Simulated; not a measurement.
# Bi4Au2, PBE0: a self-consistent calculation at fixed positions

Program: an electronic-structure code (development build), plane waves with its own PAW datasets. The cell is a known structure type with other elements put in, at an estimated volume, with no exact symmetry. It was generated, and needn't be a real material.

## Input

Lengths are in Å, energies in eV and positions fractional. Keys for the starting density, mixing and convergence are left out.

```yaml
crystal:
  lattice:
    - [-0.05648447, 4.31447205, -0.02465109]
    - [6.71680392, -2.24189597, 0.11198005]
    - [1.20905701, 0.01567172, -5.58741067]
  atoms:
    - { symbol: Bi, position: [0.146089, 0.362208, 0.776588] }
    - { symbol: Bi, position: [0.735499, 0.675754, 0.285508] }
    - { symbol: Bi, position: [0.574898, 0.099862, 0.288776] }
    - { symbol: Bi, position: [0.444513, 0.896054, 0.835304] }
    - { symbol: Au, position: [0.245885, 0.428009, 0.221929] }
    - { symbol: Au, position: [0.837716, 0.555574, 0.802001] }
kpoints:
  mp_grid: { grid: [3, 2, 2], shift: [0, 0, 0] }
magnetization:
  spin_polarized: false
scf:
  occupations: { method: fermi_dirac }
hamiltonian:
  pseudopotentials: { kind: paw }
  xc: pbe0
basis:
  ecutwfc: 420
```

## Result

The hybrid ran on the mesh above. Its free energy and density were then corrected to a 5×3×3 mesh, by adding the change that a PBE run showed between the two meshes.

- Free energy: -75883.6833 eV per cell, -12647.2806 eV per atom (its zero depends on the PAW datasets)
- Valence electrons: 98
- k-points at the start of the run: 8
- Spin: not polarised

Electrons near each atom are the smooth valence density's integral over a sphere (radii in Å: Bi 1.40, Au 1.40). The spheres may overlap, only waves up to 11 Å⁻¹ are summed, and the values aren't ionic charges.

| Atom | Electrons |
|---|---|
| Bi 1 | 13.21 |
| Bi 2 | 13.01 |
| Bi 3 | 12.76 |
| Bi 4 | 12.75 |
| Au 5 | 18.15 |
| Au 6 | 18.25 |

Long-wave Fourier components of the smooth valence density, as its integral over the cell times exp(-iG·r), in electrons:

| h k l | d, Å | Re | Im |
|---|---|---|---|
| 0 1 0 | 6.556 | -24.8 | 0.33 |
| 0 0 1 | 5.605 | 10.7 | -1.84 |
| 0 1 1 | 4.747 | -10.5 | -1.55 |
| 1 -1 0 | 4.131 | -5.15 | 6.77 |
| 1 0 0 | 4.064 | -5.48 | 1.03 |
| 0 1 -1 | 3.898 | 0.88 | 4.79 |
| 1 -1 -1 | 3.411 | -11.9 | 14.7 |
| 1 0 1 | 3.408 | -0.13 | 8.38 |
| 0 2 0 | 3.278 | 15.9 | 3.54 |
| 1 -1 1 | 3.246 | 4.59 | -10.5 |
| 1 0 -1 | 3.184 | 2.16 | -16.2 |
| 1 -2 0 | 3.113 | -34.7 | -4.04 |
| 0 2 1 | 3.109 | -6.36 | 12.1 |
| 1 1 0 | 3.029 | -37.2 | -0.17 |

This state isn't known to be the ground state.
